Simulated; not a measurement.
# N2H4, a composed functional: a self-consistent calculation at fixed positions

Program: an electronic-structure code (development build), plane waves with its own PAW datasets. The system is an isolated atom, molecule or cluster in a periodic box.

## Input

Lengths are in Å, energies in eV and positions fractional. Keys for the starting density, mixing and convergence are left out.

```yaml
crystal:
  lattice:
    - [14.506413, 0.0, 0.0]
    - [0.0, 13.923822, 0.0]
    - [0.0, 0.0, 12.94833]
  atoms:
    - { symbol: "N", position: [0.46793874, 0.46644833, 0.464394886] }
    - { symbol: "N", position: [0.52058645, 0.554281523, 0.464402329] }
    - { symbol: H, position: [0.505252498, 0.423748519, 0.518043295] }
    - { symbol: H, position: [0.406730408, 0.485522802, 0.50044694] }
    - { symbol: H, position: [0.593269592, 0.524058647, 0.455672589] }
    - { symbol: H, position: [0.520038986, 0.576251481, 0.544327411] }
kpoints:
  mp_grid: { grid: [1, 1, 1], shift: [0.0, 0.0, 0.0] }
magnetization:
  spin_polarized: false
scf:
  occupations: { method: fixed }
  lower_state_search: "off"
hamiltonian:
  pseudopotentials: { kind: paw }
  xc: { exchange: r2scan, correlation: pbe }
basis:
  ecutwfc: 500
```

## Result

- Free energy: -833.1878 eV per cell, -138.8646 eV per atom (its zero depends on the PAW datasets)
- Valence electrons: 14
- k-points at the start of the run: 1
- Spin: not polarised

Electrons near each atom are the smooth valence density's integral over a sphere (radii in Å: N 1.02, H 0.66). The spheres may overlap, only waves up to 11 Å⁻¹ are summed, and the values aren't ionic charges.

| Atom | Electrons |
|---|---|
| N 1 | 5.44 |
| N 2 | 5.31 |
| H 3 | 0.91 |
| H 4 | 0.95 |
| H 5 | 0.79 |
| H 6 | 0.89 |

Long-wave Fourier components of the smooth valence density, as its integral over the cell times exp(-iG·r), in electrons:

| h k l | d, Å | Re | Im |
|---|---|---|---|
| 1 0 0 | 14.506 | -13.3 | -0.25 |
| 0 1 0 | 13.924 | -13.1 | 0.71 |
| 0 0 1 | 12.948 | -13.3 | -2.30 |
| 1 1 0 | 10.045 | 11.8 | -0.42 |
| 1 -1 0 | 10.045 | 13.0 | 0.97 |
| 1 0 1 | 9.660 | 12.6 | 2.43 |
| 1 0 -1 | 9.660 | 12.7 | -1.93 |
| 0 1 1 | 9.482 | 12.5 | 1.50 |
| 0 1 -1 | 9.482 | 12.3 | -2.83 |
| 1 1 1 | 7.937 | -11.3 | -1.57 |
| 1 1 -1 | 7.937 | -11.1 | 2.32 |
| 1 -1 1 | 7.937 | -12.2 | -3.09 |
| 1 -1 -1 | 7.937 | -12.5 | 1.24 |
| 2 0 0 | 7.253 | 11.5 | 0.45 |

This state isn't known to be the ground state.
